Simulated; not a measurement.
# Pb4O4H2I2, PBE: a self-consistent calculation at fixed positions

Program: an electronic-structure code (development build), plane waves with its own PAW datasets. The cell is strained, with displaced atoms. It was generated, and needn't be a real material.

## Input

Lengths are in Å, energies in eV and positions fractional. Keys for the starting density, mixing and convergence are left out.

```yaml
crystal:
  lattice:
    - [0.010344, 4.053302, 0.02227]
    - [6.948583, -2.009345, 0.059973]
    - [3.3337, -0.040217, -8.818976]
  atoms:
    - { symbol: Pb, position: [0.657213, 0.301456, 0.460059] }
    - { symbol: Pb, position: [0.344529, 0.693151, 0.541418] }
    - { symbol: Pb, position: [0.661844, 0.333521, 0.856526] }
    - { symbol: Pb, position: [0.341216, 0.671324, 0.143613] }
    - { symbol: O, position: [0.759142, 0.498006, 0.615059] }
    - { symbol: O, position: [0.250489, 0.502067, 0.385062] }
    - { symbol: O, position: [0.744019, 0.478292, 0.173912] }
    - { symbol: O, position: [0.265822, 0.526189, 0.825739] }
    - { symbol: H, position: [0.683882, 0.379562, 0.120105] }
    - { symbol: H, position: [0.306521, 0.620113, 0.883225] }
    - { symbol: I, position: [0.497339, 0.988507, 0.764786] }
    - { symbol: I, position: [0.508924, 0.016417, 0.232026] }
kpoints:
  mp_grid: { grid: [5, 3, 2], shift: [0.5, 0.0, 0.5] }
magnetization:
  spin_polarized: false
scf:
  occupations: { method: fermi_dirac }
  lower_state_search: "off"
hamiltonian:
  pseudopotentials: { kind: paw }
  xc: pbe
basis:
  ecutwfc: 420
```

## Result

- Free energy: -64951.8548 eV per cell, -5412.6546 eV per atom (its zero depends on the PAW datasets)
- Energy extrapolated to zero smearing: -64951.8547 eV per cell
- Valence electrons: 116
- k-points at the start of the run: 15
- Spin: not polarised

Electrons near each atom are the smooth valence density's integral over a sphere (radii in Å: Pb 1.40, O 0.95, H 0.66, I 1.40). The spheres may overlap, only waves up to 11 Å⁻¹ are summed, and the values aren't ionic charges.

| Atom | Electrons |
|---|---|
| Pb 1 | 11.96 |
| Pb 2 | 11.97 |
| Pb 3 | 12.07 |
| Pb 4 | 12.06 |
| O 5 | 5.65 |
| O 6 | 5.65 |
| O 7 | 5.81 |
| O 8 | 5.82 |
| H 9 | 1.03 |
| H 10 | 1.03 |
| I 11 | 15.23 |
| I 12 | 15.23 |

Long-wave Fourier components of the smooth valence density, as its integral over the cell times exp(-iG·r), in electrons:

| h k l | d, Å | Re | Im |
|---|---|---|---|
| 0 0 1 | 8.852 | -7.68 | 0.13 |
| 0 1 0 | 6.529 | -13.5 | -0.26 |
| 0 1 1 | 6.413 | 11.7 | -0.02 |
| 0 1 -1 | 4.559 | 0.81 | 0.46 |
| 0 1 2 | 4.442 | -0.96 | -0.43 |
| 0 0 2 | 4.426 | -17.4 | -0.69 |
| 1 0 0 | 3.880 | -45.8 | 0.65 |
| 1 -1 0 | 3.862 | -46.2 | 0.32 |
| 1 -1 -1 | 3.695 | -2.28 | -0.28 |
| 1 0 1 | 3.680 | -3.85 | 0.02 |
| 0 2 1 | 3.476 | -2.71 | 0.81 |
| 1 0 -1 | 3.440 | 4.34 | 0.09 |
| 1 -1 1 | 3.402 | 6.24 | -0.25 |
| 0 2 0 | 3.265 | 18.9 | -1.09 |

This state isn't known to be the ground state.
